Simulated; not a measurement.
# B2Ge2Fe2Li2As2, a composed functional: a self-consistent calculation at fixed positions

Program: an electronic-structure code (development build), plane waves with its own PAW datasets. The cell is a stack of two films. It was generated, and needn't be a real material.

## Input

Lengths are in Å, energies in eV and positions fractional. Keys for the starting density, mixing and convergence are left out.

```yaml
crystal:
  lattice:
    - [3.549843, 0.133942, -0.009283]
    - [0.133942, 3.453406, -0.00728]
    - [-0.031679, -0.024841, 11.835872]
  atoms:
    - { symbol: B, position: [0.068706, 0.197621, 0.115688] }
    - { symbol: B, position: [0.559625, 0.715554, 0.286319] }
    - { symbol: Ge, position: [0.058808, 0.714707, 0.044465] }
    - { symbol: Ge, position: [0.569617, 0.202029, 0.206684] }
    - { symbol: Fe, position: [0.373444, 0.660803, 0.647454] }
    - { symbol: Fe, position: [0.889637, 0.170766, 0.647746] }
    - { symbol: Li, position: [0.892294, 0.666316, 0.498164] }
    - { symbol: Li, position: [0.382717, 0.157609, 0.793285] }
    - { symbol: As, position: [0.886584, 0.682205, 0.801784] }
    - { symbol: As, position: [0.385933, 0.169701, 0.505662] }
kpoints:
  mp_grid: { grid: [5, 5, 2], shift: [0.0, 0.0, 0.0] }
magnetization:
  spin_polarized: false
scf:
  occupations: { method: fermi_dirac, width: 0.1283 }
  lower_state_search: "off"
hamiltonian:
  pseudopotentials: { kind: paw }
  xc: { exchange: { b88: 0.84, rpw86: 0.16 }, correlation: vwn5 }
basis:
  ecutwfc: 420
```

## Result

- Free energy: -28274.6745 eV per cell, -2827.4675 eV per atom (its zero depends on the PAW datasets)
- Energy extrapolated to zero smearing: -28274.4386 eV per cell
- Valence electrons: 102
- k-points at the start of the run: 26
- Spin: not polarised

Electrons near each atom are the smooth valence density's integral over a sphere (radii in Å: B 1.15, Ge 1.40, Fe 1.40, Li 1.40, As 1.40). The spheres may overlap, only waves up to 11 Å⁻¹ are summed, and the values aren't ionic charges.

| Atom | Electrons |
|---|---|
| B 1 | 3.26 |
| B 2 | 2.70 |
| Ge 3 | 13.26 |
| Ge 4 | 13.67 |
| Fe 5 | 16.20 |
| Fe 6 | 16.17 |
| Li 7 | 3.36 |
| Li 8 | 3.42 |
| As 9 | 14.29 |
| As 10 | 14.36 |

Long-wave Fourier components of the smooth valence density, as its integral over the cell times exp(-iG·r), in electrons:

| h k l | d, Å | Re | Im |
|---|---|---|---|
| 0 0 1 | 11.836 | -12.5 | 20.5 |
| 0 0 2 | 5.918 | -7.16 | -34.0 |
| 0 0 3 | 3.945 | -1.18 | 1.54 |
| 1 0 0 | 3.542 | 1.26 | -0.52 |
| 0 1 0 | 3.446 | 1.24 | 0.11 |
| 1 0 -1 | 3.398 | 17.8 | -8.36 |
| 1 0 1 | 3.389 | 15.6 | 18.9 |
| 0 1 -1 | 3.312 | 7.54 | 21.8 |
| 0 1 1 | 3.305 | -19.0 | 10.1 |
| 1 0 -2 | 3.046 | 10.8 | -18.1 |
| 1 0 2 | 3.032 | 0.02 | -15.0 |
| 0 1 -2 | 2.983 | 10.1 | 4.32 |
| 0 1 2 | 2.973 | -5.02 | -1.15 |
| 0 0 4 | 2.959 | 4.26 | -1.96 |

This state isn't known to be the ground state.
